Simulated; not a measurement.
# CH4, PBE0: a self-consistent calculation at fixed positions

Program: an electronic-structure code (development build), plane waves with its own PAW datasets. The system is an isolated atom, molecule or cluster in a periodic box.

## Input

Lengths are in Å, energies in eV and positions fractional. Keys for the starting density, mixing and convergence are left out.

```yaml
crystal:
  lattice:
    - [10.185677, 0.0, 0.0]
    - [0.0, 10.289469, 0.0]
    - [0.0, 0.0, 10.127402]
  atoms:
    - { symbol: C, position: [0.510547129, 0.483667234, 0.472250387] }
    - { symbol: H, position: [0.581347267, 0.414429679, 0.421061758] }
    - { symbol: H, position: [0.523707273, 0.470170279, 0.578938242] }
    - { symbol: H, position: [0.533465864, 0.585570321, 0.452512934] }
    - { symbol: H, position: [0.418652733, 0.459594718, 0.436548138] }
kpoints:
  mp_grid: { grid: [1, 1, 1], shift: [0, 0, 0] }
magnetization:
  spin_polarized: false
scf:
  occupations: { method: fermi_dirac }
hamiltonian:
  pseudopotentials: { kind: paw }
  xc: pbe0
basis:
  ecutwfc: 420
```

## Result

- Free energy: -315.8547 eV per cell, -63.1709 eV per atom (its zero depends on the PAW datasets)
- Valence electrons: 8
- k-points at the start of the run: 1
- Spin: not polarised

Electrons near each atom are the smooth valence density's integral over a sphere (radii in Å: C 1.06, H 0.66). The spheres may overlap, only waves up to 11 Å⁻¹ are summed, and the values aren't ionic charges.

| Atom | Electrons |
|---|---|
| C 1 | 4.61 |
| H 2 | 0.82 |
| H 3 | 0.86 |
| H 4 | 0.87 |
| H 5 | 0.95 |

Long-wave Fourier components of the smooth valence density, as its integral over the cell times exp(-iG·r), in electrons:

| h k l | d, Å | Re | Im |
|---|---|---|---|
| 0 1 0 | 10.290 | -7.35 | -0.81 |
| 1 0 0 | 10.186 | -7.39 | 0.60 |
| 0 0 1 | 10.127 | -7.27 | -1.31 |
| 1 1 0 | 7.239 | 6.87 | 0.20 |
| 1 -1 0 | 7.239 | 6.73 | -1.20 |
| 0 1 1 | 7.218 | 6.54 | 1.87 |
| 0 1 -1 | 7.218 | 6.84 | -0.46 |
| 1 0 1 | 7.182 | 6.81 | 0.64 |
| 1 0 -1 | 7.182 | 6.64 | -1.69 |
| 1 1 1 | 5.889 | -6.19 | -1.23 |
| 1 1 -1 | 5.889 | -6.31 | 0.89 |
| 1 -1 1 | 5.889 | -6.32 | 0.05 |
| 1 -1 -1 | 5.889 | -5.98 | 2.06 |
| 0 2 0 | 5.145 | 5.70 | 1.40 |

This state isn't known to be the ground state.
